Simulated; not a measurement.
# SmRe2, a composed functional: a self-consistent calculation at fixed positions

Program: an electronic-structure code (development build), plane waves with its own PAW datasets. The cell is a known structure type with other elements put in, at an estimated volume. It was generated, and needn't be a real material.

## Input

Lengths are in Å, energies in eV and positions fractional. Keys for the starting density, mixing and convergence are left out.

```yaml
crystal:
  lattice:
    - [-2.267281, 2.267281, 2.781566]
    - [2.267281, -2.267281, 2.781566]
    - [2.267281, 2.267281, -2.781566]
  atoms:
    - { symbol: Sm, position: [0.0, 0.0, 0.0] }
    - { symbol: Re, position: [0.75, 0.25, 0.5] }
    - { symbol: Re, position: [0.25, 0.75, 0.5] }
kpoints:
  mp_grid: { grid: [5, 5, 6], shift: [0.5, 0.5, 0.0] }
magnetization:
  spin_polarized: false
scf:
  occupations: { method: gaussian, width: 0.2671 }
  lower_state_search: "off"
hamiltonian:
  pseudopotentials: { kind: paw }
  xc: { exchange: rpbe, correlation: pbe }
basis:
  ecutwfc: 420
```

## Result

- Free energy: -30008.5283 eV per cell, -10002.8428 eV per atom (its zero depends on the PAW datasets)
- Energy extrapolated to zero smearing: -30008.2766 eV per cell
- Valence electrons: 46
- k-points at the start of the run: 48
- Spin: not polarised

Electrons near each atom are the smooth valence density's integral over a sphere (radii in Å: Sm 1.40, Re 1.40). The spheres may overlap, only waves up to 11 Å⁻¹ are summed, and the values aren't ionic charges.

| Atom | Electrons |
|---|---|
| Sm 1 | 14.69 |
| Re 2 | 13.75 |
| Re 3 | 13.75 |

Long-wave Fourier components of the smooth valence density, as its integral over the cell times exp(-iG·r), in electrons:

| h k l | d, Å | Re | Im |
|---|---|---|---|
| 0 1 0 | 3.515 | 10.0 | 0.00 |
| 0 1 -1 | 3.515 | 10.0 | 0.00 |
| 1 0 0 | 3.515 | 10.0 | 0.00 |
| 1 0 -1 | 3.515 | 10.0 | 0.00 |
| 0 0 1 | 3.206 | -8.30 | 0.00 |
| 1 -1 0 | 3.206 | -8.30 | 0.00 |
| 1 1 -1 | 2.782 | -6.99 | 0.00 |
| 1 -1 1 | 2.267 | 17.5 | 0.00 |
| 1 -1 -1 | 2.267 | 17.5 | 0.00 |
| 0 2 -1 | 2.101 | 15.4 | 0.00 |
| 1 1 0 | 2.101 | 15.4 | 0.00 |
| 1 1 -2 | 2.101 | 15.4 | 0.00 |
| 2 0 -1 | 2.101 | 15.4 | 0.00 |
| 0 1 1 | 1.905 | 4.39 | 0.00 |

This state isn't known to be the ground state.
